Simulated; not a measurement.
# Ga2Os2Nd, a composed functional: a self-consistent calculation at fixed positions

Program: an electronic-structure code (development build), plane waves with its own PAW datasets. The cell is a known structure type with other elements put in, at an estimated volume. It was generated, and needn't be a real material.

## Input

Lengths are in Å, energies in eV and positions fractional. Keys for the starting density, mixing and convergence are left out.

```yaml
crystal:
  lattice:
    - [0.0, 4.21001, 0.0]
    - [4.21001, 0.0, 0.0]
    - [2.105005, 2.105005, -4.994376]
  atoms:
    - { symbol: Ga, position: [0.375, 0.375, 0.25] }
    - { symbol: Ga, position: [0.625, 0.625, 0.75] }
    - { symbol: Os, position: [0.75, 0.25, 0.5] }
    - { symbol: Os, position: [0.25, 0.75, 0.5] }
    - { symbol: Nd, position: [0.0, 0.0, 0.0] }
kpoints:
  mp_grid: { grid: [5, 5, 4], shift: [0.0, 0.0, 0.5] }
magnetization:
  spin_polarized: false
scf:
  occupations: { method: fermi_dirac }
  lower_state_search: "off"
hamiltonian:
  pseudopotentials: { kind: paw }
  xc:
    exchange: { pbe: { weight: 1.0, kappa: 0.53, mu: 0.1021 } }
    correlation: pbesol
basis:
  ecutwfc: 420
```

## Result

- Free energy: -37097.6167 eV per cell, -7419.5233 eV per atom (its zero depends on the PAW datasets)
- Energy extrapolated to zero smearing: -37097.3160 eV per cell
- Valence electrons: 72
- k-points at the start of the run: 30
- Spin: not polarised

Electrons near each atom are the smooth valence density's integral over a sphere (radii in Å: Ga 1.40, Os 1.40, Nd 1.40). The spheres may overlap, only waves up to 11 Å⁻¹ are summed, and the values aren't ionic charges.

| Atom | Electrons |
|---|---|
| Ga 1 | 12.79 |
| Ga 2 | 12.79 |
| Os 3 | 15.01 |
| Os 4 | 15.01 |
| Nd 5 | 11.49 |

Long-wave Fourier components of the smooth valence density, as its integral over the cell times exp(-iG·r), in electrons:

| h k l | d, Å | Re | Im |
|---|---|---|---|
| 0 0 1 | 4.994 | -15.6 | 0.00 |
| 0 1 0 | 3.880 | -5.97 | 0.00 |
| 0 1 1 | 3.880 | -5.97 | 0.00 |
| 1 0 0 | 3.880 | -5.97 | 0.00 |
| 1 0 1 | 3.880 | -5.97 | 0.00 |
| 1 1 1 | 2.977 | 6.56 | 0.00 |
| 1 -1 0 | 2.977 | 6.56 | 0.00 |
| 0 1 2 | 2.612 | 17.2 | 0.00 |
| 0 1 -1 | 2.612 | 17.2 | 0.00 |
| 1 0 2 | 2.612 | 17.2 | 0.00 |
| 1 0 -1 | 2.612 | 17.2 | 0.00 |
| 1 1 0 | 2.557 | 20.2 | 0.00 |
| 1 1 2 | 2.557 | 20.2 | 0.00 |
| 1 -1 1 | 2.557 | 20.2 | 0.00 |

This state isn't known to be the ground state.
